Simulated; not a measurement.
# Na5SMnO2, PBE +U: a self-consistent calculation at fixed positions

Program: an electronic-structure code (development build), plane waves with its own PAW datasets. The cell is a known structure type with other elements put in, at an estimated volume. It was generated, and needn't be a real material.

## Input

Lengths are in Å, energies in eV and positions fractional. Keys for the starting density, mixing and convergence are left out.

```yaml
crystal:
  lattice:
    - [4.67406539, 0.0, 0.0]
    - [0.0, 4.67406539, 0.0]
    - [0.0, 0.0, 8.18929796]
  atoms:
    - { symbol: Na, position: [0.0, 0.0, 0.5], spin: 0.0 }
    - { symbol: S, position: [0.5, 0.5, 0.5], spin: 0.0 }
    - { symbol: Na, position: [0.0, 0.5, 0.2558], spin: 0.0 }
    - { symbol: Na, position: [0.5, 0.0, 0.2558], spin: 0.0 }
    - { symbol: Na, position: [0.0, 0.5, 0.7442], spin: 0.0 }
    - { symbol: Na, position: [0.5, 0.0, 0.7442], spin: 0.0 }
    - { symbol: Mn, position: [0.0, 0.0, 0.0], spin: 4.5 }
    - { symbol: O, position: [0.0, 0.0, 0.2187], spin: 0.0 }
    - { symbol: O, position: [0.0, 0.0, 0.7813], spin: 0.0 }
kpoints:
  mp_grid: { grid: [4, 4, 3], shift: [0.5, 0.5, 0.0] }
magnetization:
  spin_polarized: true
  magnetic_field: -8.32
scf:
  occupations: { method: gaussian, width: 0.0154 }
hamiltonian:
  pseudopotentials: { kind: paw }
  xc: pbe
  hubbard:
    projectors: all-electron-ortho-atomic
    sites: [{ species: Mn, l: d, u_eff: 1.6 }]
basis:
  ecutwfc: 420
```

## Result

- Free energy: -13372.3967 eV per cell, -1485.8219 eV per atom (its zero depends on the PAW datasets)
- Energy extrapolated to zero smearing: -13372.3967 eV per cell
- Valence electrons: 78
- k-points at the start of the run: 6
- Spin: collinear
- Total spin moment of the cell: about -4.0 μB

Electrons near each atom are the smooth valence density's integral over a sphere (radii in Å: Na 1.40, S 1.32, Mn 1.40, O 0.95). The spheres may overlap, only waves up to 11 Å⁻¹ are summed, and the values aren't ionic charges. The spin moments are the program's own, from other spheres that don't overlap.

| Atom | Electrons | Spin moment, μB |
|---|---|---|
| Na 1 | 8.34 | 0.00 |
| S 2 | 5.23 | 0.01 |
| Na 3 | 8.34 | 0.00 |
| Na 4 | 8.34 | 0.00 |
| Na 5 | 8.34 | 0.00 |
| Na 6 | 8.34 | 0.00 |
| Mn 7 | 15.02 | -3.13 |
| O 8 | 5.70 | -0.05 |
| O 9 | 5.70 | -0.05 |

Eigenvalues of the Hubbard occupation matrices (spin up; spin down):

- Mn 7 3d: 0.01 0.01 0.13 0.13 0.41; 0.69 0.99 1.00 1.00 1.00

Long-wave Fourier components of the smooth valence density, as its integral over the cell times exp(-iG·r), in electrons:

| h k l | d, Å | Re | Im |
|---|---|---|---|
| 0 0 1 | 8.189 | 1.15 | 0.00 |
| 0 1 0 | 4.674 | 26.8 | 0.00 |
| 1 0 0 | 4.674 | 26.8 | 0.00 |
| 0 0 2 | 4.095 | -15.9 | 0.00 |
| 0 1 1 | 4.059 | 10.7 | 0.00 |
| 0 1 -1 | 4.059 | 10.7 | 0.00 |
| 1 0 1 | 4.059 | 10.7 | 0.00 |
| 1 0 -1 | 4.059 | 10.7 | 0.00 |
| 1 1 0 | 3.305 | 2.95 | 0.00 |
| 1 -1 0 | 3.305 | 2.95 | 0.00 |
| 0 1 2 | 3.080 | 5.71 | 0.00 |
| 0 1 -2 | 3.080 | 5.71 | 0.00 |
| 1 0 2 | 3.080 | 5.71 | 0.00 |
| 1 0 -2 | 3.080 | 5.71 | 0.00 |

This state isn't known to be the ground state.
